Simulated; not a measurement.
# K2In2Te3, a composed functional: a self-consistent calculation at fixed positions

Program: an electronic-structure code (development build), plane waves with its own PAW datasets. The cell is a crystal's, with a point defect. It was generated, and needn't be a real material.

## Input

Lengths are in Å, energies in eV and positions fractional. Keys for the starting density, mixing and convergence are left out.

```yaml
crystal:
  lattice:
    - [-4.331636, 4.426571, 3.74535]
    - [4.28579, -4.426947, 3.691884]
    - [4.350516, 4.445828, -3.745793]
  atoms:
    - { symbol: K, position: [0.295845, 0.263707, 0.04178] }
    - { symbol: K, position: [0.705117, 0.663209, 0.964324] }
    - { symbol: In, position: [0.748107, 0.239238, 0.472356] }
    - { symbol: In, position: [0.237104, 0.736237, 0.545195] }
    - { symbol: Te, position: [0.13894, 0.34121, 0.497646] }
    - { symbol: Te, position: [0.347972, 0.848159, 0.156181] }
    - { symbol: Te, position: [0.716915, 0.179841, 0.884484] }
kpoints:
  mp_grid: { grid: [3, 3, 3], shift: [0.0, 0.5, 0.0] }
magnetization:
  spin_polarized: false
scf:
  occupations: { method: gaussian, width: 0.22 }
  lower_state_search: "off"
hamiltonian:
  pseudopotentials: { kind: paw }
  xc: { exchange: rpbe, correlation: none }
basis:
  ecutwfc: 420
```

## Result

- Free energy: -34851.5682 eV per cell, -4978.7955 eV per atom (its zero depends on the PAW datasets)
- Energy extrapolated to zero smearing: -34851.5297 eV per cell
- Valence electrons: 92
- k-points at the start of the run: 14
- Spin: not polarised

Electrons near each atom are the smooth valence density's integral over a sphere (radii in Å: K 1.40, In 1.40, Te 1.40). The spheres may overlap, only waves up to 11 Å⁻¹ are summed, and the values aren't ionic charges.

| Atom | Electrons |
|---|---|
| K 1 | 7.81 |
| K 2 | 7.81 |
| In 3 | 11.53 |
| In 4 | 11.47 |
| Te 5 | 14.37 |
| Te 6 | 14.14 |
| Te 7 | 14.07 |

Long-wave Fourier components of the smooth valence density, as its integral over the cell times exp(-iG·r), in electrons:

| h k l | d, Å | Re | Im |
|---|---|---|---|
| 0 0 1 | 6.202 | -2.88 | -1.57 |
| 1 -1 0 | 6.175 | -31.1 | 13.6 |
| 0 1 -1 | 5.700 | 2.85 | 11.3 |
| 1 0 0 | 5.699 | -5.22 | -8.23 |
| 1 0 -1 | 5.670 | -3.19 | 9.14 |
| 0 1 0 | 5.601 | 1.78 | -13.6 |
| 1 -1 1 | 4.436 | 10.2 | -12.0 |
| 1 -1 -1 | 4.318 | 13.2 | -13.7 |
| 1 1 -1 | 3.718 | 5.51 | -8.20 |
| 0 1 -2 | 3.499 | -31.1 | -12.9 |
| 2 -1 0 | 3.489 | 11.9 | 2.76 |
| 1 0 1 | 3.482 | -28.7 | 14.7 |
| 1 -2 1 | 3.473 | 10.0 | 3.46 |
| 1 0 -2 | 3.462 | 37.0 | -5.85 |

This state isn't known to be the ground state.
